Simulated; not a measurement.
# H6Er2O6, r2SCAN: a self-consistent calculation at fixed positions

Program: an electronic-structure code (development build), plane waves with its own PAW datasets. The cell matches entry 4031387 of the Crystallography Open Database, at 1.045 times its volume per atom.

## Input

Lengths are in Å, energies in eV and positions fractional. Keys for the starting density, mixing and convergence are left out.

```yaml
crystal:
  lattice:
    - [6.33441, 0.0, 0.0]
    - [-3.167205, 5.485764, 0.0]
    - [0.0, 0.0, 3.578642]
  atoms:
    - { symbol: H, position: [0.23, 0.14, 0.25] }
    - { symbol: H, position: [0.09, 0.23, 0.75] }
    - { symbol: H, position: [0.86, 0.09, 0.25] }
    - { symbol: H, position: [0.77, 0.86, 0.75] }
    - { symbol: H, position: [0.91, 0.77, 0.25] }
    - { symbol: H, position: [0.14, 0.91, 0.75] }
    - { symbol: Er, position: [0.33333, 0.66667, 0.25] }
    - { symbol: Er, position: [0.66666, 0.33333, 0.75] }
    - { symbol: O, position: [0.3945, 0.3101, 0.25] }
    - { symbol: O, position: [0.0844, 0.3945, 0.75] }
    - { symbol: O, position: [0.6899, 0.0844, 0.25] }
    - { symbol: O, position: [0.6055, 0.6899, 0.75] }
    - { symbol: O, position: [0.9156, 0.6055, 0.25] }
    - { symbol: O, position: [0.3101, 0.9156, 0.75] }
kpoints:
  mp_grid: { grid: [4, 4, 5], shift: [0.0, 0.0, 0.0] }
magnetization:
  spin_polarized: false
scf:
  occupations: { method: fermi_dirac }
  lower_state_search: standard
hamiltonian:
  pseudopotentials: { kind: paw }
  xc: r2scan
basis:
  ecutwfc: 500
```

## Result

- Free energy: -27709.9769 eV per cell, -1979.2841 eV per atom (its zero depends on the PAW datasets)
- Energy extrapolated to zero smearing: -27709.5833 eV per cell
- Valence electrons: 86
- k-points at the start of the run: 42 (the crystal's symmetry wasn't imposed)
- Spin: not polarised

Electrons near each atom are the smooth valence density's integral over a sphere (radii in Å: H 0.66, Er 1.40, O 0.95). The spheres may overlap, only waves up to 11 Å⁻¹ are summed, and the values aren't ionic charges.

| Atom | Electrons |
|---|---|
| H 1 | 0.86 |
| H 2 | 0.86 |
| H 3 | 0.86 |
| H 4 | 0.86 |
| H 5 | 0.86 |
| H 6 | 0.86 |
| Er 7 | 19.77 |
| Er 8 | 19.77 |
| O 9 | 5.78 |
| O 10 | 5.78 |
| O 11 | 5.78 |
| O 12 | 5.78 |
| O 13 | 5.78 |
| O 14 | 5.78 |

Long-wave Fourier components of the smooth valence density, as its integral over the cell times exp(-iG·r), in electrons:

| h k l | d, Å | Re | Im |
|---|---|---|---|
| 0 1 0 | 5.486 | -19.7 | 0.00 |
| 1 0 0 | 5.486 | -19.7 | 0.00 |
| 1 -1 0 | 5.486 | -19.7 | 0.00 |
| 1 1 0 | 3.167 | 19.0 | 0.00 |
| 1 -2 0 | 3.167 | 19.0 | 0.00 |
| 2 -1 0 | 3.167 | 19.0 | 0.00 |
| 0 1 1 | 2.997 | 17.2 | 0.02 |
| 0 1 -1 | 2.997 | -17.2 | 0.02 |
| 1 0 1 | 2.997 | -17.2 | -0.02 |
| 1 0 -1 | 2.997 | 17.2 | -0.01 |
| 1 -1 1 | 2.997 | 17.2 | 0.02 |
| 1 -1 -1 | 2.997 | -17.2 | 0.01 |
| 0 2 0 | 2.743 | -14.5 | 0.00 |
| 2 0 0 | 2.743 | -14.5 | 0.00 |

This state isn't known to be the ground state.
